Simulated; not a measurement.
# CuCoPd2, a composed functional: a self-consistent calculation at fixed positions

Program: an electronic-structure code (development build), plane waves with its own PAW datasets. The cell is a known structure type with other elements put in, at an estimated volume. It was generated, and needn't be a real material.

## Input

Lengths are in Å, energies in eV and positions fractional. Keys for the starting density, mixing and convergence are left out.

```yaml
crystal:
  lattice:
    - [1.550487, 2.68552, 0.0]
    - [-1.550487, 2.68552, 0.0]
    - [0.0, -1.790347, 6.496242]
  atoms:
    - { symbol: Cu, position: [0.0, 0.0, 0.0] }
    - { symbol: Co, position: [0.5, 0.5, 0.5] }
    - { symbol: Pd, position: [0.11215, 0.11215, 0.33645] }
    - { symbol: Pd, position: [0.88785, 0.88785, 0.66355] }
kpoints:
  mp_grid: { grid: [7, 7, 3], shift: [0.5, 0.5, 0.5] }
magnetization:
  spin_polarized: false
scf:
  occupations: { method: fermi_dirac, width: 0.0272 }
  lower_state_search: "off"
hamiltonian:
  pseudopotentials: { kind: paw }
  xc:
    exchange: { pbe: { weight: 1.0, kappa: 0.86, mu: 0.231 } }
    correlation: lyp
basis:
  ecutwfc: 420
```

## Result

- Free energy: -25713.1367 eV per cell, -6428.2842 eV per atom (its zero depends on the PAW datasets)
- Energy extrapolated to zero smearing: -25713.1305 eV per cell
- Valence electrons: 72
- k-points at the start of the run: 44
- Spin: not polarised

Electrons near each atom are the smooth valence density's integral over a sphere (radii in Å: Cu 1.40, Co 1.39, Pd 1.40). The spheres may overlap, only waves up to 11 Å⁻¹ are summed, and the values aren't ionic charges.

| Atom | Electrons |
|---|---|
| Cu 1 | 18.86 |
| Co 2 | 19.55 |
| Pd 3 | 18.41 |
| Pd 4 | 18.41 |

Long-wave Fourier components of the smooth valence density, as its integral over the cell times exp(-iG·r), in electrons:

| h k l | d, Å | Re | Im |
|---|---|---|---|
| 0 0 1 | 6.496 | -14.8 | 0.00 |
| 0 0 2 | 3.248 | 16.8 | 0.00 |
| 1 0 0 | 2.660 | 17.8 | 0.00 |
| 0 1 0 | 2.660 | 17.8 | 0.00 |
| 1 1 -1 | 2.660 | 17.8 | 0.00 |
| 1 0 -1 | 2.589 | 28.5 | 0.00 |
| 0 1 -1 | 2.589 | 28.5 | 0.00 |
| 1 1 0 | 2.589 | 28.5 | 0.00 |
| 1 0 1 | 2.352 | 6.21 | 0.00 |
| 0 1 1 | 2.352 | 6.21 | 0.00 |
| 1 1 -2 | 2.352 | 6.20 | 0.00 |
| 1 0 -2 | 2.211 | -14.0 | 0.00 |
| 0 1 -2 | 2.211 | -14.0 | 0.00 |
| 1 1 1 | 2.211 | -14.0 | 0.00 |

This state isn't known to be the ground state.
